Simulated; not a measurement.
# AgNCo3HoSn3, r2SCAN: a self-consistent calculation at fixed positions

Program: an electronic-structure code (development build), plane waves with its own PAW datasets. The cell is a stack of two films. It was generated, and needn't be a real material.

## Input

Lengths are in Å, energies in eV and positions fractional. Keys for the starting density, mixing and convergence are left out.

```yaml
crystal:
  lattice:
    - [4.300394, -0.07248, -0.072878]
    - [-0.07248, 4.344333, 0.006483]
    - [-0.167047, 0.014859, 10.146942]
  atoms:
    - { symbol: Ag, position: [0.264639, 0.22528, 0.082069] }
    - { symbol: "N", position: [0.748703, 0.727352, 0.235299] }
    - { symbol: Co, position: [0.235693, 0.717719, 0.239797] }
    - { symbol: Co, position: [0.767674, 0.225646, 0.242319] }
    - { symbol: Co, position: [0.745492, 0.735792, 0.081172] }
    - { symbol: Ho, position: [0.528363, 0.786065, 0.811119] }
    - { symbol: Sn, position: [0.516652, 0.308013, 0.5251] }
    - { symbol: Sn, position: [0.027351, 0.815713, 0.51952] }
    - { symbol: Sn, position: [0.022683, 0.292082, 0.798317] }
kpoints:
  mp_grid: { grid: [4, 4, 2], shift: [0.0, 0.0, 0.5] }
magnetization:
  spin_polarized: false
scf:
  occupations: { method: fermi_dirac }
  lower_state_search: standard
hamiltonian:
  pseudopotentials: { kind: paw }
  xc: r2scan
basis:
  ecutwfc: 500
```

## Result

- Free energy: -52821.7174 eV per cell, -5869.0797 eV per atom (its zero depends on the PAW datasets)
- Energy extrapolated to zero smearing: -52821.3572 eV per cell
- Valence electrons: 138
- k-points at the start of the run: 16
- Spin: not polarised

Electrons near each atom are the smooth valence density's integral over a sphere (radii in Å: Ag 1.40, N 1.02, Co 1.39, Ho 1.40, Sn 1.40). The spheres may overlap, only waves up to 11 Å⁻¹ are summed, and the values aren't ionic charges.

| Atom | Electrons |
|---|---|
| Ag 1 | 18.05 |
| N 2 | 5.08 |
| Co 3 | 16.37 |
| Co 4 | 16.31 |
| Co 5 | 17.38 |
| Ho 6 | 18.90 |
| Sn 7 | 12.16 |
| Sn 8 | 12.15 |
| Sn 9 | 12.31 |

Long-wave Fourier components of the smooth valence density, as its integral over the cell times exp(-iG·r), in electrons:

| h k l | d, Å | Re | Im |
|---|---|---|---|
| 0 0 1 | 10.143 | 17.9 | -20.0 |
| 0 0 2 | 5.071 | -18.3 | -18.7 |
| 0 1 0 | 4.343 | 1.22 | 8.79 |
| 1 0 0 | 4.297 | -4.84 | 3.89 |
| 1 0 -1 | 4.005 | -6.51 | 8.12 |
| 0 1 1 | 3.995 | -0.50 | 4.51 |
| 0 1 -1 | 3.989 | 2.24 | 1.62 |
| 1 0 1 | 3.910 | -1.92 | -6.39 |
| 0 0 3 | 3.381 | -41.4 | -1.67 |
| 1 0 -2 | 3.334 | 0.83 | -1.81 |
| 0 1 2 | 3.302 | -3.04 | -5.87 |
| 0 1 -2 | 3.295 | 6.26 | -6.83 |
| 1 0 2 | 3.226 | -1.49 | -7.94 |
| 1 -1 0 | 3.107 | 6.03 | 6.23 |

This state isn't known to be the ground state.
